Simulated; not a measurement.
# CsNdSe2, PBE: a self-consistent calculation at fixed positions

Program: an electronic-structure code (development build), plane waves with its own PAW datasets. The cell is a known structure type with other elements put in, then strained and with its atoms displaced. It was generated, and needn't be a real material.

## Input

Lengths are in Å, energies in eV and positions fractional. Keys for the starting density, mixing and convergence are left out.

```yaml
crystal:
  lattice:
    - [2.284123, 3.667279, 0.008202]
    - [-2.341298, 3.700288, -0.028632]
    - [-2.251623, 1.221816, 8.674659]
  atoms:
    - { symbol: Cs, position: [0.517297, 0.988856, 0.505315] }
    - { symbol: Nd, position: [0.002634, 0.998205, 0.008793] }
    - { symbol: Se, position: [0.264582, 0.449432, 0.799379] }
    - { symbol: Se, position: [0.715237, 0.543166, 0.194069] }
kpoints:
  mp_grid: { grid: [5, 5, 2], shift: [0.5, 0.5, 0.5] }
magnetization:
  spin_polarized: false
scf:
  occupations: { method: fermi_dirac }
  lower_state_search: "off"
hamiltonian:
  pseudopotentials: { kind: paw }
  xc: pbe
basis:
  ecutwfc: 420
```

## Result

- Free energy: -23944.8546 eV per cell, -5986.2137 eV per atom (its zero depends on the PAW datasets)
- Energy extrapolated to zero smearing: -23944.5177 eV per cell
- Valence electrons: 55
- k-points at the start of the run: 25
- Spin: not polarised

Electrons near each atom are the smooth valence density's integral over a sphere (radii in Å: Cs 1.40, Nd 1.40, Se 1.40). The spheres may overlap, only waves up to 11 Å⁻¹ are summed, and the values aren't ionic charges.

| Atom | Electrons |
|---|---|
| Cs 1 | 6.71 |
| Nd 2 | 11.39 |
| Se 3 | 14.99 |
| Se 4 | 15.04 |

Long-wave Fourier components of the smooth valence density, as its integral over the cell times exp(-iG·r), in electrons:

| h k l | d, Å | Re | Im |
|---|---|---|---|
| 0 0 1 | 8.696 | 14.7 | -0.20 |
| 0 0 2 | 4.348 | -6.70 | -2.22 |
| 0 1 1 | 3.889 | 3.01 | -0.58 |
| 1 0 0 | 3.854 | 0.05 | 0.10 |
| 0 1 0 | 3.792 | -11.2 | -0.16 |
| 1 0 -1 | 3.718 | -11.9 | -1.06 |
| 1 1 0 | 3.650 | 0.40 | -0.19 |
| 1 1 1 | 3.540 | -11.7 | -3.30 |
| 1 0 1 | 3.357 | 31.7 | 0.70 |
| 0 1 2 | 3.350 | 32.9 | 0.70 |
| 1 1 -1 | 3.214 | 30.8 | 1.67 |
| 0 1 -1 | 3.171 | -9.62 | 0.08 |
| 1 0 -2 | 3.103 | -7.26 | 0.53 |
| 1 1 2 | 3.002 | -7.25 | -1.85 |

This state isn't known to be the ground state.
